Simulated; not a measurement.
# Pd3YbB, PBE: a self-consistent calculation at fixed positions

Program: an electronic-structure code (development build), plane waves with its own PAW datasets. The cell matches entry 1511301 of the Crystallography Open Database, at 1.038 times its volume per atom.

## Input

Lengths are in Å, energies in eV and positions fractional. Keys for the starting density, mixing and convergence are left out.

```yaml
crystal:
  lattice:
    - [4.13943103, 0.0, 0.0]
    - [0.0, 4.13943103, 0.0]
    - [0.0, 0.0, 4.13943103]
  atoms:
    - { symbol: Pd, position: [0.0, 0.5, 0.5], spin: 1.0 }
    - { symbol: Pd, position: [0.5, 0.0, 0.5], spin: -1.0 }
    - { symbol: Pd, position: [0.5, 0.5, 0.0], spin: 1.0 }
    - { symbol: Yb, position: [0.0, 0.0, 0.0], spin: -1.0 }
    - { symbol: B, position: [0.5, 0.5, 0.5], spin: 0.0 }
kpoints:
  mp_grid: { grid: [4, 4, 4], shift: [0.5, 0.5, 0.5] }
magnetization:
  spin_polarized: true
scf:
  occupations: { method: fermi_dirac, width: 0.0765 }
hamiltonian:
  pseudopotentials: { kind: paw }
  xc: pbe
basis:
  ecutwfc: 420
```

## Result

- Free energy: -34871.9162 eV per cell, -6974.3832 eV per atom (its zero depends on the PAW datasets)
- Energy extrapolated to zero smearing: -34871.8560 eV per cell
- Valence electrons: 81
- k-points at the start of the run: 6
- Spin: collinear
- Total spin moment of the cell: about -0.2 μB

Electrons near each atom are the smooth valence density's integral over a sphere (radii in Å: Pd 1.40, Yb 1.40, B 1.15). The spheres may overlap, only waves up to 11 Å⁻¹ are summed, and the values aren't ionic charges. The spin moments are the program's own, from other spheres that don't overlap.

| Atom | Electrons | Spin moment, μB |
|---|---|---|
| Pd 1 | 17.66 | 0.00 |
| Pd 2 | 17.66 | 0.00 |
| Pd 3 | 17.66 | 0.00 |
| Yb 4 | 22.20 | -0.18 |
| B 5 | 3.46 | 0.00 |

Long-wave Fourier components of the smooth valence density, as its integral over the cell times exp(-iG·r), in electrons:

| h k l | d, Å | Re | Im |
|---|---|---|---|
| 0 0 1 | 4.139 | 3.08 | 0.00 |
| 0 1 0 | 4.139 | 3.08 | 0.00 |
| 1 0 0 | 4.139 | 3.08 | 0.00 |
| 0 1 1 | 2.927 | 6.08 | 0.00 |
| 0 1 -1 | 2.927 | 6.08 | 0.00 |
| 1 0 1 | 2.927 | 6.08 | 0.00 |
| 1 0 -1 | 2.927 | 6.08 | 0.00 |
| 1 1 0 | 2.927 | 6.08 | 0.00 |
| 1 -1 0 | 2.927 | 6.08 | 0.00 |
| 1 1 1 | 2.390 | 41.2 | 0.00 |
| 1 1 -1 | 2.390 | 41.2 | 0.00 |
| 1 -1 1 | 2.390 | 41.2 | 0.00 |
| 1 -1 -1 | 2.390 | 41.2 | 0.00 |
| 0 0 2 | 2.070 | 36.1 | 0.00 |

This state isn't known to be the ground state.
